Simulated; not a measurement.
# F2Pd2La2Se2, PBE: a self-consistent calculation at fixed positions

Program: an electronic-structure code (development build), plane waves with its own PAW datasets. The cell is a known structure type with other elements put in, at an estimated volume. It was generated, and needn't be a real material.

## Input

Lengths are in Å, energies in eV and positions fractional. Keys for the starting density, mixing and convergence are left out.

```yaml
crystal:
  lattice:
    - [4.162541, 0.0, 0.0]
    - [0.0, 4.162541, 0.0]
    - [0.0, 0.0, 9.04002]
  atoms:
    - { symbol: F, position: [0.75, 0.25, 0.0] }
    - { symbol: F, position: [0.25, 0.75, 0.0] }
    - { symbol: Pd, position: [0.75, 0.25, 0.5] }
    - { symbol: Pd, position: [0.25, 0.75, 0.5] }
    - { symbol: La, position: [0.25, 0.25, 0.16395] }
    - { symbol: La, position: [0.75, 0.75, 0.83605] }
    - { symbol: Se, position: [0.25, 0.25, 0.67113] }
    - { symbol: Se, position: [0.75, 0.75, 0.32887] }
kpoints:
  mp_grid: { grid: [4, 4, 2], shift: [0.5, 0.5, 0.0] }
magnetization:
  spin_polarized: false
scf:
  occupations: { method: fermi_dirac }
  lower_state_search: "off"
hamiltonian:
  pseudopotentials: { kind: paw }
  xc: pbe
basis:
  ecutwfc: 420
```

## Result

- Free energy: -39011.3492 eV per cell, -4876.4186 eV per atom (its zero depends on the PAW datasets)
- Energy extrapolated to zero smearing: -39011.3384 eV per cell
- Valence electrons: 104
- k-points at the start of the run: 6
- Spin: not polarised

Electrons near each atom are the smooth valence density's integral over a sphere (radii in Å: F 0.96, Pd 1.40, La 1.40, Se 1.40). The spheres may overlap, only waves up to 11 Å⁻¹ are summed, and the values aren't ionic charges.

| Atom | Electrons |
|---|---|
| F 1 | 6.72 |
| F 2 | 6.72 |
| Pd 3 | 17.39 |
| Pd 4 | 17.39 |
| La 5 | 8.12 |
| La 6 | 8.12 |
| Se 7 | 15.16 |
| Se 8 | 15.16 |

Long-wave Fourier components of the smooth valence density, as its integral over the cell times exp(-iG·r), in electrons:

| h k l | d, Å | Re | Im |
|---|---|---|---|
| 0 0 1 | 9.040 | -25.3 | 0.00 |
| 0 0 2 | 4.520 | 20.9 | 0.00 |
| 0 1 1 | 3.781 | 12.3 | 0.00 |
| 0 1 -1 | 3.781 | -12.3 | 0.00 |
| 1 0 1 | 3.781 | 12.3 | 0.00 |
| 1 0 -1 | 3.781 | -12.3 | 0.00 |
| 0 1 2 | 3.062 | -25.6 | 0.00 |
| 0 1 -2 | 3.062 | 25.6 | 0.00 |
| 1 0 2 | 3.062 | -25.6 | 0.00 |
| 1 0 -2 | 3.062 | 25.6 | 0.00 |
| 0 0 3 | 3.013 | 1.09 | 0.00 |
| 1 1 0 | 2.943 | 4.67 | 0.00 |
| 1 -1 0 | 2.943 | -4.67 | 0.00 |
| 1 1 1 | 2.799 | -5.38 | 0.00 |

This state isn't known to be the ground state.
